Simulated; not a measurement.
# Mg2S8In4, PBE: a self-consistent calculation at fixed positions

Program: an electronic-structure code (development build), plane waves with its own PAW datasets. The cell is a crystal's, with a point defect. It was generated, and needn't be a real material.

## Input

Lengths are in Å, energies in eV and positions fractional. Keys for the starting density, mixing and convergence are left out.

```yaml
crystal:
  lattice:
    - [-0.009562, 5.475176, 5.172289]
    - [5.440331, -0.099528, 5.262256]
    - [5.342669, 5.467481, -0.001866]
  atoms:
    - { symbol: Mg, position: [0.014889, 0.966829, 0.029468] }
    - { symbol: Mg, position: [0.254175, 0.27712, 0.237711] }
    - { symbol: S, position: [0.621797, 0.615028, 0.688445] }
    - { symbol: In, position: [0.11801, 0.625339, 0.608919] }
    - { symbol: In, position: [0.620455, 0.661375, 0.121054] }
    - { symbol: In, position: [0.607468, 0.095777, 0.657153] }
    - { symbol: S, position: [0.354423, 0.39059, 0.390231] }
    - { symbol: S, position: [0.424613, 0.868831, 0.870411] }
    - { symbol: S, position: [0.436513, 0.347374, 0.854357] }
    - { symbol: In, position: [0.871381, 0.394936, 0.91663] }
    - { symbol: S, position: [0.838156, 0.372933, 0.406612] }
    - { symbol: S, position: [0.896053, 0.825999, 0.83283] }
    - { symbol: S, position: [0.417728, 0.838368, 0.39271] }
    - { symbol: S, position: [0.854887, 0.832466, 0.394067] }
kpoints:
  mp_grid: { grid: [3, 3, 3], shift: [0.0, 0.0, 0.5] }
magnetization:
  spin_polarized: false
scf:
  occupations: { method: fermi_dirac, width: 0.1336 }
  lower_state_search: "off"
hamiltonian:
  pseudopotentials: { kind: paw }
  xc: pbe
total_charge: 2
basis:
  ecutwfc: 420
```

## Result

- Free energy: -33470.9351 eV per cell, -2390.7811 eV per atom (its zero depends on the PAW datasets)
- Energy extrapolated to zero smearing: -33470.8363 eV per cell
- Valence electrons: 118
- k-points at the start of the run: 14
- Spin: not polarised

Electrons near each atom are the smooth valence density's integral over a sphere (radii in Å: Mg 1.40, S 1.32, In 1.40). The spheres may overlap, only waves up to 11 Å⁻¹ are summed, and the values aren't ionic charges.

| Atom | Electrons |
|---|---|
| Mg 1 | 8.94 |
| Mg 2 | 9.02 |
| S 3 | 5.05 |
| In 4 | 11.60 |
| In 5 | 11.63 |
| In 6 | 11.61 |
| S 7 | 5.30 |
| S 8 | 5.54 |
| S 9 | 5.26 |
| In 10 | 11.55 |
| S 11 | 5.11 |
| S 12 | 5.44 |
| S 13 | 5.19 |
| S 14 | 5.29 |

Long-wave Fourier components of the smooth valence density, as its integral over the cell times exp(-iG·r), in electrons:

| h k l | d, Å | Re | Im |
|---|---|---|---|
| 0 1 0 | 6.316 | -9.31 | 6.27 |
| 1 0 0 | 6.174 | -2.51 | 9.26 |
| 0 0 1 | 6.166 | 3.45 | 7.69 |
| 1 1 1 | 6.165 | -8.48 | -21.0 |
| 1 0 1 | 5.520 | -3.95 | 9.20 |
| 0 1 1 | 5.395 | -0.54 | 1.25 |
| 1 1 0 | 5.217 | -8.24 | 2.40 |
| 1 -1 0 | 3.896 | 3.79 | -1.11 |
| 0 1 -1 | 3.824 | 4.71 | -2.44 |
| 1 1 2 | 3.821 | 25.6 | -7.60 |
| 1 2 1 | 3.781 | 16.3 | -1.33 |
| 2 1 1 | 3.760 | 25.5 | -7.74 |
| 1 0 -1 | 3.720 | 14.7 | 6.42 |
| 1 -1 1 | 3.343 | 21.8 | -28.8 |

This state isn't known to be the ground state.
